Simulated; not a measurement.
# Zr4S4, PBEsol: a self-consistent calculation at fixed positions

Program: an electronic-structure code (development build), plane waves with its own PAW datasets. The cell is a slab in vacuum. It was generated, and needn't be a real material.

## Input

Lengths are in Å, energies in eV and positions fractional. Keys for the starting density, mixing and convergence are left out.

```yaml
crystal:
  lattice:
    - [3.603309, 0.0, 0.0]
    - [0.179104, -6.325424, 0.0]
    - [0.0, 0.0, 22.60374461]
  atoms:
    - { symbol: Zr, position: [0.015926, 0.181758, 0.45155294] }
    - { symbol: Zr, position: [0.025927, 0.177635, 0.62087186] }
    - { symbol: Zr, position: [0.50578, 0.808681, 0.37604389] }
    - { symbol: Zr, position: [0.526877, 0.795172, 0.54004083] }
    - { symbol: S, position: [0.988583, 0.687916, 0.45779014] }
    - { symbol: S, position: [0.04052, 0.653359, 0.62395611] }
    - { symbol: S, position: [0.469749, 0.296826, 0.37869655] }
    - { symbol: S, position: [0.501207, 0.297899, 0.54461829] }
kpoints:
  mp_grid: { grid: [5, 3, 1], shift: [0.5, 0.0, 0.0] }
magnetization:
  spin_polarized: false
scf:
  occupations: { method: fermi_dirac }
  lower_state_search: "off"
hamiltonian:
  pseudopotentials: { kind: paw }
  xc: pbesol
efield:
  axis: 3
  dipole_correction: true
basis:
  ecutwfc: 420
```

## Result

- Free energy: -20059.2084 eV per cell, -2507.4010 eV per atom (its zero depends on the PAW datasets)
- Energy extrapolated to zero smearing: -20059.0864 eV per cell
- Valence electrons: 72
- k-points at the start of the run: 8
- Spin: not polarised

Electrons near each atom are the smooth valence density's integral over a sphere (radii in Å: Zr 1.40, S 1.32). The spheres may overlap, only waves up to 11 Å⁻¹ are summed, and the values aren't ionic charges.

| Atom | Electrons |
|---|---|
| Zr 1 | 9.91 |
| Zr 2 | 9.84 |
| Zr 3 | 9.82 |
| Zr 4 | 9.83 |
| S 5 | 5.36 |
| S 6 | 5.16 |
| S 7 | 5.30 |
| S 8 | 5.33 |

Long-wave Fourier components of the smooth valence density, as its integral over the cell times exp(-iG·r), in electrons:

| h k l | d, Å | Re | Im |
|---|---|---|---|
| 0 0 1 | 22.604 | -59.6 | -0.60 |
| 0 0 2 | 11.302 | 30.0 | 0.86 |
| 0 0 3 | 7.535 | -0.04 | -0.70 |
| 0 1 0 | 6.325 | 7.04 | 0.06 |
| 0 1 1 | 6.091 | -2.47 | -1.12 |
| 0 1 -1 | 6.091 | -9.39 | 0.94 |
| 0 0 4 | 5.651 | -15.9 | 0.32 |
| 0 1 2 | 5.520 | -0.71 | 1.81 |
| 0 1 -2 | 5.520 | 7.01 | -1.15 |
| 0 1 3 | 4.845 | 0.16 | -2.20 |
| 0 1 -3 | 4.845 | -0.27 | 0.24 |
| 0 0 5 | 4.521 | 14.9 | 0.03 |
| 0 1 4 | 4.214 | 3.89 | 2.58 |
| 0 1 -4 | 4.214 | -7.79 | 1.33 |

This state isn't known to be the ground state.
